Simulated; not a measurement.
# Be2Cu2, PBE: a self-consistent calculation at fixed positions

Program: an electronic-structure code (development build), plane waves with its own PAW datasets. The cell is disordered. It was generated, and needn't be a real material.

## Input

Lengths are in Å, energies in eV and positions fractional. Keys for the starting density, mixing and convergence are left out.

```yaml
crystal:
  lattice:
    - [3.281073, -0.10776, 0.147534]
    - [0.047227, 3.478285, -0.078137]
    - [-0.228787, 1.229631, 3.782387]
  atoms:
    - { symbol: Be, position: [0.710333, 0.45417, 0.5054] }
    - { symbol: Be, position: [0.634142, 0.993442, 0.271528] }
    - { symbol: Cu, position: [0.135912, 0.382033, 0.131784], spin: 1.0 }
    - { symbol: Cu, position: [0.346399, 0.975029, 0.766561], spin: 1.0 }
kpoints:
  mp_grid: { grid: [6, 5, 5], shift: [0.5, 0.5, 0.5] }
magnetization:
  spin_polarized: true
scf:
  occupations: { method: fermi_dirac, width: 0.0155 }
hamiltonian:
  pseudopotentials: { kind: paw }
  xc: pbe
basis:
  ecutwfc: 420
```

## Result

- Free energy: -13433.4086 eV per cell, -3358.3522 eV per atom (its zero depends on the PAW datasets)
- Energy extrapolated to zero smearing: -13433.4079 eV per cell
- Valence electrons: 42
- k-points at the start of the run: 75
- Spin: collinear, with every site's spin moment under 0.01 μB

Electrons near each atom are the smooth valence density's integral over a sphere (radii in Å: Be 1.31, Cu 1.40). The spheres may overlap, only waves up to 11 Å⁻¹ are summed, and the values aren't ionic charges.

| Atom | Electrons |
|---|---|
| Be 1 | 2.29 |
| Be 2 | 2.52 |
| Cu 3 | 18.90 |
| Cu 4 | 18.81 |

Long-wave Fourier components of the smooth valence density, as the integral over the cell of the density times exp(-iG·r), in electrons:

| h k l | d, Å | Re | Im |
|---|---|---|---|
| 0 0 1 | 3.816 | 11.3 | 3.13 |
| 0 1 0 | 3.333 | 3.90 | -8.10 |
| 1 0 0 | 3.285 | 0.58 | -22.5 |
| 0 1 1 | 2.966 | -14.7 | 15.3 |
| 1 0 -1 | 2.514 | 1.51 | 5.52 |
| 1 0 1 | 2.465 | 8.84 | -21.7 |
| 1 -1 0 | 2.356 | -8.61 | 3.48 |
| 1 1 0 | 2.324 | -18.1 | -9.96 |
| 1 -1 -1 | 2.232 | -18.6 | 16.0 |
| 0 1 -1 | 2.216 | 3.23 | -23.9 |
| 1 1 1 | 2.172 | 3.13 | 3.50 |
| 0 0 2 | 1.908 | -11.6 | -8.51 |
| 0 1 2 | 1.908 | -17.5 | 9.17 |
| 1 1 -1 | 1.839 | -17.8 | -3.39 |

This state isn't known to be the ground state.
